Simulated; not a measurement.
# H2Cl2Yb2, r2SCAN +U: a self-consistent calculation at fixed positions

Program: an electronic-structure code (development build), plane waves with its own PAW datasets. The cell is a known structure type with other elements put in, at an estimated volume. It was generated, and needn't be a real material.

## Input

Lengths are in Å, energies in eV and positions fractional. Keys for the starting density, mixing and convergence are left out.

```yaml
crystal:
  lattice:
    - [1.85458765, 3.21223968, 0.0]
    - [-1.85458765, 3.21223968, 0.0]
    - [-1.85458765, 1.07074286, 9.07337419]
  atoms:
    - { symbol: H, position: [0.198, 0.604, 0.594] }
    - { symbol: H, position: [0.802, 0.396, 0.406] }
    - { symbol: Cl, position: [0.3893, 0.2214, 0.1679] }
    - { symbol: Cl, position: [0.6107, 0.7786, 0.8321] }
    - { symbol: Yb, position: [0.11723, 0.76554, 0.35169] }
    - { symbol: Yb, position: [0.88277, 0.23446, 0.64831] }
kpoints:
  mp_grid: { grid: [6, 6, 2], shift: [0.0, 0.5, 0.0] }
magnetization:
  spin_polarized: true
scf:
  occupations: { method: fermi_dirac }
hamiltonian:
  pseudopotentials: { kind: paw }
  xc: r2scan
  hubbard: { projectors: atomic, sites: [{ species: Yb, l: f, u_eff: 6.43 }] }
basis:
  ecutwfc: 500
```

## Result

- Free energy: -29819.1561 eV per cell, -4969.8593 eV per atom (its zero depends on the PAW datasets)
- Energy extrapolated to zero smearing: -29819.1554 eV per cell
- Valence electrons: 64
- k-points at the start of the run: 24
- Spin: collinear, with every site's spin moment under 0.01 μB

Electrons near each atom are the smooth valence density's integral over a sphere (radii in Å: H 0.66, Cl 1.28, Yb 1.40). The spheres may overlap, only waves up to 11 Å⁻¹ are summed, and the values aren't ionic charges.

| Atom | Electrons |
|---|---|
| H 1 | 0.73 |
| H 2 | 0.73 |
| Cl 3 | 6.28 |
| Cl 4 | 6.28 |
| Yb 5 | 22.23 |
| Yb 6 | 22.23 |

Long-wave Fourier components of the smooth valence density, as the integral over the cell of the density times exp(-iG·r), in electrons:

| h k l | d, Å | Re | Im |
|---|---|---|---|
| 0 0 1 | 9.073 | -22.2 | 0.00 |
| 0 0 2 | 4.537 | -16.1 | 0.00 |
| 1 1 0 | 3.190 | 20.1 | 0.00 |
| 0 1 1 | 3.190 | 20.1 | 0.00 |
| 1 0 0 | 3.190 | 20.1 | 0.00 |
| 0 1 0 | 3.126 | 3.28 | 0.00 |
| 1 1 1 | 3.126 | 3.28 | 0.00 |
| 1 0 -1 | 3.126 | 3.28 | 0.00 |
| 0 0 3 | 3.025 | 24.5 | 0.00 |
| 1 1 -1 | 2.905 | -37.9 | 0.00 |
| 0 1 2 | 2.905 | -37.9 | 0.00 |
| 1 0 1 | 2.905 | -37.9 | 0.00 |
| 0 1 -1 | 2.767 | -19.5 | 0.00 |
| 1 1 2 | 2.767 | -19.5 | 0.00 |

This state isn't known to be the ground state.
